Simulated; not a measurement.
# Na2Ge2Al2, r2SCAN: a self-consistent calculation at fixed positions

Program: an electronic-structure code (development build), plane waves with its own PAW datasets. The cell is strained, with displaced atoms. It was generated, and needn't be a real material.

## Input

Lengths are in Å, energies in eV and positions fractional. Keys for the starting density, mixing and convergence are left out.

```yaml
crystal:
  lattice:
    - [4.081441, 0.029515, 0.001879]
    - [0.029515, 4.062213, 0.009329]
    - [0.003351, 0.01664, 7.312668]
  atoms:
    - { symbol: Na, position: [0.271116, 0.239646, 0.615036] }
    - { symbol: Na, position: [0.745059, 0.735422, 0.392581] }
    - { symbol: Ge, position: [0.256681, 0.227231, 0.215548] }
    - { symbol: Ge, position: [0.761978, 0.733244, 0.777035] }
    - { symbol: Al, position: [0.743534, 0.250836, 0.001732] }
    - { symbol: Al, position: [0.238169, 0.755086, 0.996152] }
kpoints:
  mp_grid: { grid: [5, 5, 3], shift: [0.5, 0.0, 0.5] }
magnetization:
  spin_polarized: false
scf:
  occupations: { method: fermi_dirac }
  lower_state_search: "off"
hamiltonian:
  pseudopotentials: { kind: paw }
  xc: r2scan
basis:
  ecutwfc: 500
```

## Result

- Free energy: -12665.1995 eV per cell, -2110.8666 eV per atom (its zero depends on the PAW datasets)
- Energy extrapolated to zero smearing: -12665.1875 eV per cell
- Valence electrons: 52
- k-points at the start of the run: 38
- Spin: not polarised

Electrons near each atom are the smooth valence density's integral over a sphere (radii in Å: Na 1.40, Ge 1.40, Al 1.40). The spheres may overlap, only waves up to 11 Å⁻¹ are summed, and the values aren't ionic charges.

| Atom | Electrons |
|---|---|
| Na 1 | 8.33 |
| Na 2 | 8.32 |
| Ge 3 | 13.15 |
| Ge 4 | 13.14 |
| Al 5 | 2.19 |
| Al 6 | 2.18 |

Long-wave Fourier components of the smooth valence density, as the integral over the cell of the density times exp(-iG·r), in electrons:

| h k l | d, Å | Re | Im |
|---|---|---|---|
| 0 0 1 | 7.313 | -3.19 | 0.46 |
| 1 0 0 | 4.081 | -0.79 | 0.04 |
| 0 1 0 | 4.062 | 0.27 | 0.04 |
| 0 0 2 | 3.656 | -15.8 | -1.03 |
| 1 0 1 | 3.565 | -11.0 | 0.00 |
| 1 0 -1 | 3.562 | 12.8 | -1.51 |
| 0 1 1 | 3.558 | -11.5 | -2.58 |
| 0 1 -1 | 3.544 | 12.1 | 1.21 |
| 1 1 0 | 2.900 | -31.3 | -1.58 |
| 1 -1 0 | 2.858 | 30.7 | -5.20 |
| 1 0 2 | 2.724 | -19.8 | 1.36 |
| 0 1 2 | 2.724 | -19.7 | -1.63 |
| 1 0 -2 | 2.722 | 18.9 | -0.75 |
| 0 1 -2 | 2.711 | 19.0 | 2.10 |

This state isn't known to be the ground state.
